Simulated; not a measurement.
# ZrCl2, r2SCAN: a self-consistent calculation at fixed positions

Program: an electronic-structure code (development build), plane waves with its own PAW datasets. The cell is a known structure type with other elements put in, at an estimated volume. It was generated, and needn't be a real material.

## Input

Lengths are in Å, energies in eV and positions fractional. Keys for the starting density, mixing and convergence are left out.

```yaml
crystal:
  lattice:
    - [1.86453, 3.229459, 0.0]
    - [-1.86453, 3.229459, 0.0]
    - [0.0, -2.152969, 6.090106]
  atoms:
    - { symbol: Zr, position: [0.0, 0.0, 0.0] }
    - { symbol: Cl, position: [0.25, 0.25, 0.75] }
    - { symbol: Cl, position: [0.75, 0.75, 0.25] }
kpoints:
  mp_grid: { grid: [6, 6, 3], shift: [0.0, 0.0, 0.5] }
magnetization:
  spin_polarized: false
scf:
  occupations: { method: fermi_dirac, width: 0.0649 }
  lower_state_search: "off"
hamiltonian:
  pseudopotentials: { kind: paw }
  xc: r2scan
basis:
  ecutwfc: 500
```

## Result

- Free energy: -6366.9858 eV per cell, -2122.3286 eV per atom (its zero depends on the PAW datasets)
- Energy extrapolated to zero smearing: -6366.9736 eV per cell
- Valence electrons: 26
- k-points at the start of the run: 34
- Spin: not polarised

Electrons near each atom are the smooth valence density's integral over a sphere (radii in Å: Zr 1.40, Cl 1.28). The spheres may overlap, only waves up to 11 Å⁻¹ are summed, and the values aren't ionic charges.

| Atom | Electrons |
|---|---|
| Zr 1 | 9.98 |
| Cl 2 | 6.30 |
| Cl 3 | 6.30 |

Long-wave Fourier components of the smooth valence density, as its integral over the cell times exp(-iG·r), in electrons:

| h k l | d, Å | Re | Im |
|---|---|---|---|
| 0 0 1 | 6.090 | 9.71 | 0.00 |
| 0 1 0 | 3.180 | 6.26 | 0.00 |
| 1 1 -1 | 3.180 | 6.26 | 0.00 |
| 1 0 0 | 3.180 | 6.26 | 0.00 |
| 0 0 2 | 3.045 | -1.07 | 0.00 |
| 0 1 -1 | 3.045 | -1.13 | 0.00 |
| 1 1 0 | 3.045 | -1.13 | 0.00 |
| 1 0 -1 | 3.045 | -1.13 | 0.00 |
| 0 1 1 | 2.637 | 10.7 | 0.00 |
| 1 0 1 | 2.637 | 10.7 | 0.00 |
| 1 1 -2 | 2.637 | 10.7 | 0.00 |
| 0 1 -2 | 2.420 | 4.41 | 0.00 |
| 1 1 1 | 2.420 | 4.41 | 0.00 |
| 1 0 -2 | 2.420 | 4.41 | 0.00 |

This state isn't known to be the ground state.
